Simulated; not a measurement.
# S4Nb2Sn2, LDA: a self-consistent calculation at fixed positions

Program: an electronic-structure code (development build), plane waves with its own PAW datasets. The cell matches entry 1524323 of the Crystallography Open Database, at 1.008 times its volume per atom.

## Input

Lengths are in Å, energies in eV and positions fractional. Keys for the starting density, mixing and convergence are left out.

```yaml
crystal:
  lattice:
    - [3.333113, 0.0, 0.0]
    - [-1.666556, 2.886562, 0.0]
    - [0.0, 0.0, 17.41762]
  atoms:
    - { symbol: S, position: [0.0, 0.0, 0.16] }
    - { symbol: S, position: [0.0, 0.0, 0.66] }
    - { symbol: S, position: [0.0, 0.0, 0.34] }
    - { symbol: S, position: [0.0, 0.0, 0.84] }
    - { symbol: Nb, position: [0.3333, 0.6667, 0.25], spin: 1, spin_axis: [-0.49647, -0.69478, 0.52038] }
    - { symbol: Nb, position: [0.6666, 0.3333, 0.75], spin: 1, spin_axis: [0.47008, 0.11505, -0.87509] }
    - { symbol: Sn, position: [0.0, 0.0, 0.0] }
    - { symbol: Sn, position: [0.0, 0.0, 0.5] }
kpoints:
  mp_grid: { grid: [6, 6, 1], shift: [0.0, 0.0, 0.5] }
magnetization:
  noncollinear: true
  spin_orbit: false
scf:
  occupations: { method: gaussian, width: 0.2969 }
hamiltonian:
  pseudopotentials: { kind: paw }
  xc: lda
basis:
  ecutwfc: 420
```

## Result

- Free energy: -24130.3105 eV per cell, -3016.2888 eV per atom (its zero depends on the PAW datasets)
- Energy extrapolated to zero smearing: -24130.2428 eV per cell
- Valence electrons: 78
- k-points at the start of the run: 13
- Spin: spinor wavefunctions, with every site's spin moment under 0.01 μB

Electrons near each atom are the smooth valence density's integral over a sphere (radii in Å: S 1.32, Nb 1.40, Sn 1.40). The spheres may overlap, only waves up to 11 Å⁻¹ are summed, and the values aren't ionic charges.

| Atom | Electrons |
|---|---|
| S 1 | 5.46 |
| S 2 | 5.46 |
| S 3 | 5.46 |
| S 4 | 5.46 |
| Nb 5 | 11.52 |
| Nb 6 | 11.52 |
| Sn 7 | 12.11 |
| Sn 8 | 12.11 |

Long-wave Fourier components of the smooth valence density, as its integral over the cell times exp(-iG·r), in electrons:

| h k l | d, Å | Re | Im |
|---|---|---|---|
| 0 0 2 | 8.709 | -7.24 | 0.00 |
| 0 0 4 | 4.354 | 29.0 | 0.00 |
| 0 0 6 | 2.903 | 12.6 | 0.00 |
| 0 1 0 | 2.887 | 18.9 | 0.00 |
| 1 0 0 | 2.887 | 18.9 | 0.00 |
| 1 -1 0 | 2.887 | 18.9 | 0.00 |
| 0 1 1 | 2.848 | 11.0 | 0.00 |
| 0 1 -1 | 2.848 | -11.0 | 0.00 |
| 1 0 1 | 2.848 | -11.0 | 0.00 |
| 1 0 -1 | 2.848 | 11.0 | 0.00 |
| 1 -1 1 | 2.848 | 11.0 | 0.00 |
| 1 -1 -1 | 2.848 | -11.0 | 0.00 |
| 0 1 2 | 2.740 | 17.2 | 0.00 |
| 0 1 -2 | 2.740 | 17.2 | 0.00 |

This state isn't known to be the ground state.
